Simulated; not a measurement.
# Eu2P2, PBE: a self-consistent calculation at fixed positions

Program: an electronic-structure code (development build), plane waves with its own PAW datasets. The cell is a known structure type with other elements put in, at an estimated volume. It was generated, and needn't be a real material.

## Input

Lengths are in Å, energies in eV and positions fractional. Keys for the starting density, mixing and convergence are left out.

```yaml
crystal:
  lattice:
    - [2.84612517, 2.84612517, 0.0]
    - [-2.84612517, 2.84612517, 0.0]
    - [0.0, 0.0, 5.69225035]
  atoms:
    - { symbol: Eu, position: [0.0, 0.0, 0.0], spin: 6.0 }
    - { symbol: Eu, position: [0.5, 0.5, 0.5], spin: 6.0 }
    - { symbol: P, position: [0.0, 0.0, 0.5] }
    - { symbol: P, position: [0.5, 0.5, 0.0] }
kpoints:
  mp_grid: { grid: [5, 5, 3], shift: [0.5, 0.5, 0.5] }
magnetization:
  spin_polarized: true
scf:
  occupations: { method: fermi_dirac, width: 0.0874 }
hamiltonian:
  pseudopotentials: { kind: paw }
  xc: pbe
basis:
  ecutwfc: 420
```

## Result

- Free energy: -19048.9065 eV per cell, -4762.2266 eV per atom (its zero depends on the PAW datasets)
- Energy extrapolated to zero smearing: -19048.8168 eV per cell
- Valence electrons: 44
- k-points at the start of the run: 12
- Spin: collinear
- Total spin moment of the cell: about 12.2 μB

Electrons near each atom are the smooth valence density's integral over a sphere (radii in Å: Eu 1.40, P 1.39). The spheres may overlap, only waves up to 11 Å⁻¹ are summed, and the values aren't ionic charges. The spin moments are the program's own, from other spheres that don't overlap.

| Atom | Electrons | Spin moment, μB |
|---|---|---|
| Eu 1 | 14.82 | 6.31 |
| Eu 2 | 14.82 | 6.31 |
| P 3 | 4.59 | -0.25 |
| P 4 | 4.59 | -0.25 |

Long-wave Fourier components of the smooth valence density, as its integral over the cell times exp(-iG·r), in electrons:

| h k l | d, Å | Re | Im |
|---|---|---|---|
| 0 1 1 | 3.286 | 16.4 | 0.00 |
| 0 1 -1 | 3.286 | 16.4 | 0.00 |
| 1 0 1 | 3.286 | 16.4 | 0.00 |
| 1 0 -1 | 3.286 | 16.4 | 0.00 |
| 0 0 2 | 2.846 | 21.6 | 0.00 |
| 1 1 0 | 2.846 | 21.6 | 0.00 |
| 1 -1 0 | 2.846 | 21.6 | 0.00 |
| 1 1 2 | 2.013 | 12.5 | 0.00 |
| 1 1 -2 | 2.013 | 12.5 | 0.00 |
| 1 -1 2 | 2.013 | 12.5 | 0.00 |
| 1 -1 -2 | 2.013 | 12.5 | 0.00 |
| 0 2 0 | 2.013 | 12.5 | 0.00 |
| 2 0 0 | 2.013 | 12.5 | 0.00 |
| 0 1 3 | 1.716 | 9.06 | 0.00 |

This state isn't known to be the ground state.
